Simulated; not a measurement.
# BrNC7H4, PBE: a self-consistent calculation at fixed positions

Program: an electronic-structure code (development build), plane waves with its own PAW datasets. The cell comes from a database entry, at a slightly scaled volume.

## Input

Lengths are in Å, energies in eV and positions fractional. Keys for the starting density, mixing and convergence are left out.

```yaml
crystal:
  lattice:
    - [4.745826, 4.261982, 0.0]
    - [4.745826, -4.261982, 0.0]
    - [0.021202, 0.0, -4.118078]
  atoms:
    - { symbol: Br, position: [0.10141, 0.10141, 0.01163] }
    - { symbol: "N", position: [0.771, 0.771, 0.818] }
    - { symbol: C, position: [0.2787, 0.2787, 0.214] }
    - { symbol: C, position: [0.4818, 0.1998, 0.29] }
    - { symbol: C, position: [0.1998, 0.4818, 0.29] }
    - { symbol: H, position: [0.540065, 0.042613, 0.225478] }
    - { symbol: H, position: [0.042613, 0.540065, 0.225478] }
    - { symbol: C, position: [0.61, 0.3276, 0.452] }
    - { symbol: C, position: [0.3276, 0.61, 0.452] }
    - { symbol: H, position: [0.767439, 0.268779, 0.514226] }
    - { symbol: H, position: [0.268779, 0.767439, 0.514226] }
    - { symbol: C, position: [0.5322, 0.5322, 0.533] }
    - { symbol: C, position: [0.6666, 0.6666, 0.691] }
kpoints:
  mp_grid: { grid: [3, 3, 5], shift: [0.0, 0.0, 0.0] }
magnetization:
  spin_polarized: false
scf:
  occupations: { method: fermi_dirac }
  lower_state_search: "off"
hamiltonian:
  pseudopotentials: { kind: paw }
  xc: pbe
basis:
  ecutwfc: 420
```

## Result

- Free energy: -4985.8197 eV per cell, -383.5246 eV per atom (its zero depends on the PAW datasets)
- Energy extrapolated to zero smearing: -4985.8197 eV per cell
- Valence electrons: 44
- k-points at the start of the run: 16
- Spin: not polarised

Electrons near each atom are the smooth valence density's integral over a sphere (radii in Å: Br 1.40, N 1.02, C 1.06, H 0.66). The spheres may overlap, only waves up to 11 Å⁻¹ are summed, and the values aren't ionic charges.

| Atom | Electrons |
|---|---|
| Br 1 | 6.23 |
| N 2 | 5.36 |
| C 3 | 4.62 |
| C 4 | 4.77 |
| C 5 | 4.77 |
| H 6 | 0.90 |
| H 7 | 0.90 |
| C 8 | 4.73 |
| C 9 | 4.73 |
| H 10 | 0.90 |
| H 11 | 0.90 |
| C 12 | 4.86 |
| C 13 | 5.08 |

Long-wave Fourier components of the smooth valence density, as its integral over the cell times exp(-iG·r), in electrons:

| h k l | d, Å | Re | Im |
|---|---|---|---|
| 0 1 0 | 6.342 | -7.34 | -3.19 |
| 1 0 0 | 6.342 | -7.34 | -3.19 |
| 1 1 0 | 4.746 | -0.89 | 2.45 |
| 1 -1 0 | 4.262 | 12.0 | 0.00 |
| 0 0 1 | 4.118 | -5.67 | -5.07 |
| 0 1 1 | 3.459 | -1.59 | 0.63 |
| 1 0 1 | 3.459 | -1.59 | 0.63 |
| 0 1 -1 | 3.448 | 20.5 | -2.77 |
| 1 0 -1 | 3.448 | 20.5 | -2.77 |
| 0 2 0 | 3.171 | -4.39 | -5.85 |
| 2 0 0 | 3.171 | -4.39 | -5.85 |
| 1 1 1 | 3.118 | -0.59 | -3.04 |
| 1 1 -1 | 3.102 | -15.2 | -3.28 |
| 1 2 0 | 2.966 | -0.33 | -4.54 |

This state isn't known to be the ground state.
